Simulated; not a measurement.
# TaSe2Pb, PBE: a self-consistent calculation at fixed positions

Program: an electronic-structure code (development build), plane waves with its own PAW datasets. The cell is strained, with displaced atoms. It was generated, and needn't be a real material.

## Input

Lengths are in Å, energies in eV and positions fractional. Keys for the starting density, mixing and convergence are left out.

```yaml
crystal:
  lattice:
    - [3.478163, -0.008677, -0.019727]
    - [-1.746596, 3.000046, -0.018702]
    - [-0.053618, -0.089651, 9.285404]
  atoms:
    - { symbol: Ta, position: [0.36948, 0.640556, 0.522546] }
    - { symbol: Se, position: [0.981175, 0.035417, 0.313044] }
    - { symbol: Se, position: [0.075947, 0.005597, 0.661408] }
    - { symbol: Pb, position: [0.96092, 0.996379, 0.995286] }
kpoints:
  mp_grid: { grid: [6, 6, 2], shift: [0.5, 0.5, 0.0] }
magnetization:
  spin_polarized: false
scf:
  occupations: { method: fermi_dirac }
  lower_state_search: "off"
hamiltonian:
  pseudopotentials: { kind: paw }
  xc: pbe
basis:
  ecutwfc: 420
```

## Result

- Free energy: -32777.9304 eV per cell, -8194.4826 eV per atom (its zero depends on the PAW datasets)
- Energy extrapolated to zero smearing: -32777.9000 eV per cell
- Valence electrons: 59
- k-points at the start of the run: 36
- Spin: not polarised

Electrons near each atom are the smooth valence density's integral over a sphere (radii in Å: Ta 1.40, Se 1.40, Pb 1.40). The spheres may overlap, only waves up to 11 Å⁻¹ are summed, and the values aren't ionic charges.

| Atom | Electrons |
|---|---|
| Ta 1 | 11.48 |
| Se 2 | 15.02 |
| Se 3 | 15.61 |
| Pb 4 | 11.92 |

Long-wave Fourier components of the smooth valence density, as the integral over the cell of the density times exp(-iG·r), in electrons:

| h k l | d, Å | Re | Im |
|---|---|---|---|
| 0 0 1 | 9.284 | -12.9 | 0.92 |
| 0 0 2 | 4.642 | 4.16 | -4.49 |
| 0 0 3 | 3.095 | 23.0 | 8.79 |
| 1 -1 0 | 3.015 | 26.6 | 7.15 |
| 1 0 0 | 3.001 | 23.2 | -6.72 |
| 0 1 0 | 2.995 | 24.7 | 2.43 |
| 1 0 -1 | 2.872 | -3.85 | 10.4 |
| 1 -1 -1 | 2.867 | -7.35 | -2.55 |
| 1 -1 1 | 2.867 | 4.97 | -4.44 |
| 0 1 -1 | 2.867 | 3.95 | -2.58 |
| 1 0 1 | 2.839 | 7.83 | 6.13 |
| 0 1 1 | 2.835 | -1.17 | -4.24 |
| 1 0 -2 | 2.543 | -2.00 | -1.46 |
| 0 1 -2 | 2.539 | -10.3 | 6.28 |

This state isn't known to be the ground state.
